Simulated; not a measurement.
# TlBr, a composed functional +U: a self-consistent calculation at fixed positions

Program: an electronic-structure code (development build), plane waves with its own PAW datasets. The cell is a known structure type with other elements put in, at an estimated volume. It was generated, and needn't be a real material.

## Input

Lengths are in Å, energies in eV and positions fractional. Keys for the starting density, mixing and convergence are left out.

```yaml
crystal:
  lattice:
    - [3.993569, 0.0, 0.0]
    - [0.0, 3.993569, 0.0]
    - [0.0, 0.0, 3.993569]
  atoms:
    - { symbol: Tl, position: [0.0, 0.0, 0.0] }
    - { symbol: Br, position: [0.5, 0.5, 0.5] }
kpoints:
  mp_grid: { grid: [5, 5, 5], shift: [0.0, 0.0, 0.0] }
magnetization:
  spin_polarized: false
scf:
  occupations: { method: tetrahedron }
  lower_state_search: "off"
hamiltonian:
  pseudopotentials: { kind: paw }
  xc: { exchange: r2scan, correlation: pbe }
  hubbard:
    projectors: all-electron-ortho-atomic
    sites: [{ species: Br, l: p, u_eff: 5.5 }]
basis:
  ecutwfc: 500
```

## Result

- Free energy: -14249.8597 eV per cell, -7124.9299 eV per atom (its zero depends on the PAW datasets)
- Valence electrons: 20
- k-points at the start of the run: 10
- Spin: not polarised

Electrons near each atom are the smooth valence density's integral over a sphere (radii in Å: Tl 1.40, Br 1.40). The spheres may overlap, only waves up to 11 Å⁻¹ are summed, and the values aren't ionic charges.

| Atom | Electrons |
|---|---|
| Tl 1 | 11.08 |
| Br 2 | 6.21 |

Eigenvalues of the Hubbard occupation matrices (for one spin):

- Br 2 4p: 0.93 0.93 0.93

Long-wave Fourier components of the smooth valence density, as its integral over the cell times exp(-iG·r), in electrons:

| h k l | d, Å | Re | Im |
|---|---|---|---|
| 0 0 1 | 3.994 | 4.33 | 0.00 |
| 0 1 0 | 3.994 | 4.33 | 0.00 |
| 1 0 0 | 3.994 | 4.33 | 0.00 |
| 0 1 1 | 2.824 | 9.12 | 0.00 |
| 0 1 -1 | 2.824 | 9.12 | 0.00 |
| 1 0 1 | 2.824 | 9.12 | 0.00 |
| 1 0 -1 | 2.824 | 9.12 | 0.00 |
| 1 1 0 | 2.824 | 9.12 | 0.00 |
| 1 -1 0 | 2.824 | 9.12 | 0.00 |
| 1 1 1 | 2.306 | 3.61 | 0.00 |
| 1 1 -1 | 2.306 | 3.61 | 0.00 |
| 1 -1 1 | 2.306 | 3.61 | 0.00 |
| 1 -1 -1 | 2.306 | 3.61 | 0.00 |
| 0 0 2 | 1.997 | 4.60 | 0.00 |

This state isn't known to be the ground state.
